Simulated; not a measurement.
# Rb2NaCrF6, PBE +U: a self-consistent calculation at fixed positions

Program: an electronic-structure code (development build), plane waves with its own PAW datasets. The cell matches entry 1532266 of the Crystallography Open Database, at 0.998 times its volume per atom.

## Input

Lengths are in Å, energies in eV and positions fractional. Keys for the starting density, mixing and convergence are left out.

```yaml
crystal:
  lattice:
    - [0.0, 4.20656906, 4.20656906]
    - [4.20656906, 0.0, 4.20656906]
    - [4.20656906, 4.20656906, 0.0]
  atoms:
    - { symbol: Rb, position: [0.25, 0.25, 0.25] }
    - { symbol: Rb, position: [0.75, 0.75, 0.75] }
    - { symbol: Na, position: [0.5, 0.5, 0.5] }
    - { symbol: Cr, position: [0.0, 0.0, 0.0] }
    - { symbol: F, position: [0.77, 0.23, 0.23] }
    - { symbol: F, position: [0.23, 0.77, 0.23] }
    - { symbol: F, position: [0.23, 0.77, 0.77] }
    - { symbol: F, position: [0.77, 0.23, 0.77] }
    - { symbol: F, position: [0.23, 0.23, 0.77] }
    - { symbol: F, position: [0.77, 0.77, 0.23] }
kpoints:
  mp_grid: { grid: [4, 4, 4], shift: [0.0, 0.0, 0.0] }
magnetization:
  spin_polarized: true
scf:
  occupations: { method: fermi_dirac }
hamiltonian:
  pseudopotentials: { kind: paw }
  xc: pbe
  hubbard: { projectors: atomic, sites: [{ species: Cr, l: d, u_eff: 1.13 }] }
basis:
  ecutwfc: 420
```

## Result

- Free energy: -16259.8299 eV per cell, -1625.9830 eV per atom (its zero depends on the PAW datasets)
- Energy extrapolated to zero smearing: -16259.8299 eV per cell
- Valence electrons: 83
- k-points at the start of the run: 8
- Spin: collinear
- Total spin moment of the cell: about 3.0 μB

Electrons near each atom are the smooth valence density's integral over a sphere (radii in Å: Rb 1.40, Na 1.40, Cr 1.40, F 0.96). The spheres may overlap, only waves up to 11 Å⁻¹ are summed, and the values aren't ionic charges. The spin moments are the program's own, from other spheres that don't overlap.

| Atom | Electrons | Spin moment, μB |
|---|---|---|
| Rb 1 | 7.47 | 0.00 |
| Rb 2 | 7.47 | 0.00 |
| Na 3 | 8.45 | 0.00 |
| Cr 4 | 14.12 | 2.39 |
| F 5 | 6.73 | 0.01 |
| F 6 | 6.73 | 0.01 |
| F 7 | 6.73 | 0.01 |
| F 8 | 6.73 | 0.01 |
| F 9 | 6.73 | 0.01 |
| F 10 | 6.73 | 0.01 |

Eigenvalues of the Hubbard occupation matrices (spin up; spin down):

- Cr 4 3d: 0.41 0.41 0.98 0.98 0.98; 0.18 0.18 0.18 0.35 0.35

Long-wave Fourier components of the smooth valence density, as its integral over the cell times exp(-iG·r), in electrons:

| h k l | d, Å | Re | Im |
|---|---|---|---|
| 0 0 1 | 4.857 | 8.62 | 0.00 |
| 0 1 0 | 4.857 | 8.62 | 0.00 |
| 1 0 0 | 4.857 | 8.62 | 0.00 |
| 1 1 1 | 4.857 | 8.62 | 0.00 |
| 0 1 1 | 4.207 | 19.6 | 0.00 |
| 1 0 1 | 4.207 | 19.6 | 0.00 |
| 1 1 0 | 4.207 | 19.6 | 0.00 |
| 0 1 -1 | 2.974 | 13.8 | 0.00 |
| 1 0 -1 | 2.974 | 13.8 | 0.00 |
| 1 1 2 | 2.974 | 13.8 | 0.00 |
| 1 2 1 | 2.974 | 13.8 | 0.00 |
| 1 -1 0 | 2.974 | 13.8 | 0.00 |
| 2 1 1 | 2.974 | 13.8 | 0.00 |
| 1 1 -1 | 2.537 | 0.86 | 0.00 |

This state isn't known to be the ground state.
